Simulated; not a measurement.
# Co4As4, HSE06: a self-consistent calculation at fixed positions

Program: an electronic-structure code (development build), plane waves with its own PAW datasets. The cell is strained, with displaced atoms. It was generated, and needn't be a real material.

## Input

Lengths are in Å, energies in eV and positions fractional. Keys for the starting density, mixing and convergence are left out.

```yaml
crystal:
  lattice:
    - [5.261006, -0.001536, 0.008007]
    - [-0.001706, 5.808334, 0.021649]
    - [0.005284, 0.01287, 3.476435]
  atoms:
    - { symbol: Co, position: [0.035842, 0.165603, 0.210602] }
    - { symbol: Co, position: [0.961745, 0.808839, 0.798666] }
    - { symbol: Co, position: [0.576784, 0.650427, 0.749696] }
    - { symbol: Co, position: [0.530528, 0.299106, 0.232446] }
    - { symbol: As, position: [0.217529, 0.566642, 0.226726] }
    - { symbol: As, position: [0.848846, 0.351802, 0.753484] }
    - { symbol: As, position: [0.307973, 0.115048, 0.691178] }
    - { symbol: As, position: [0.713746, 0.901088, 0.311423] }
kpoints:
  mp_grid: { grid: [2, 2, 4], shift: [0, 0, 0] }
magnetization:
  spin_polarized: false
scf:
  occupations: { method: fermi_dirac }
hamiltonian:
  pseudopotentials: { kind: paw }
  xc: hse06
basis:
  ecutwfc: 420
```

## Result

The hybrid ran on the mesh above. Its free energy and density were then corrected to a 4×3×5 mesh, by adding the change that a PBE run showed between the two meshes.

- Free energy: -39923.2272 eV per cell, -4990.4034 eV per atom (its zero depends on the PAW datasets)
- Valence electrons: 128
- k-points at the start of the run: 12
- Spin: not polarised

Electrons near each atom are the smooth valence density's integral over a sphere (radii in Å: Co 1.39, As 1.40). The spheres may overlap, only waves up to 11 Å⁻¹ are summed, and the values aren't ionic charges.

| Atom | Electrons |
|---|---|
| Co 1 | 17.64 |
| Co 2 | 17.22 |
| Co 3 | 17.19 |
| Co 4 | 17.29 |
| As 5 | 14.18 |
| As 6 | 14.56 |
| As 7 | 14.43 |
| As 8 | 14.62 |

Long-wave Fourier components of the smooth valence density, as the integral over the cell of the density times exp(-iG·r), in electrons:

| h k l | d, Å | Re | Im |
|---|---|---|---|
| 0 1 0 | 5.808 | 0.35 | -7.36 |
| 1 0 0 | 5.261 | 3.80 | 8.66 |
| 1 -1 0 | 3.900 | 22.4 | -0.05 |
| 1 1 0 | 3.898 | 1.92 | 1.46 |
| 0 0 1 | 3.476 | 2.68 | -0.01 |
| 0 1 1 | 2.993 | -25.2 | -2.80 |
| 0 1 -1 | 2.973 | 15.9 | 3.04 |
| 1 0 1 | 2.904 | -1.23 | 2.37 |
| 0 2 0 | 2.904 | -21.3 | -5.42 |
| 1 0 -1 | 2.896 | 16.9 | -4.43 |
| 2 0 0 | 2.631 | 12.3 | -6.64 |
| 1 1 1 | 2.604 | 34.4 | -3.92 |
| 1 -1 -1 | 2.599 | -23.0 | -4.76 |
| 1 -1 1 | 2.592 | 24.3 | 2.56 |

This state isn't known to be the ground state. Spin polarisation was switched off, and a magnetic state may lie much lower.
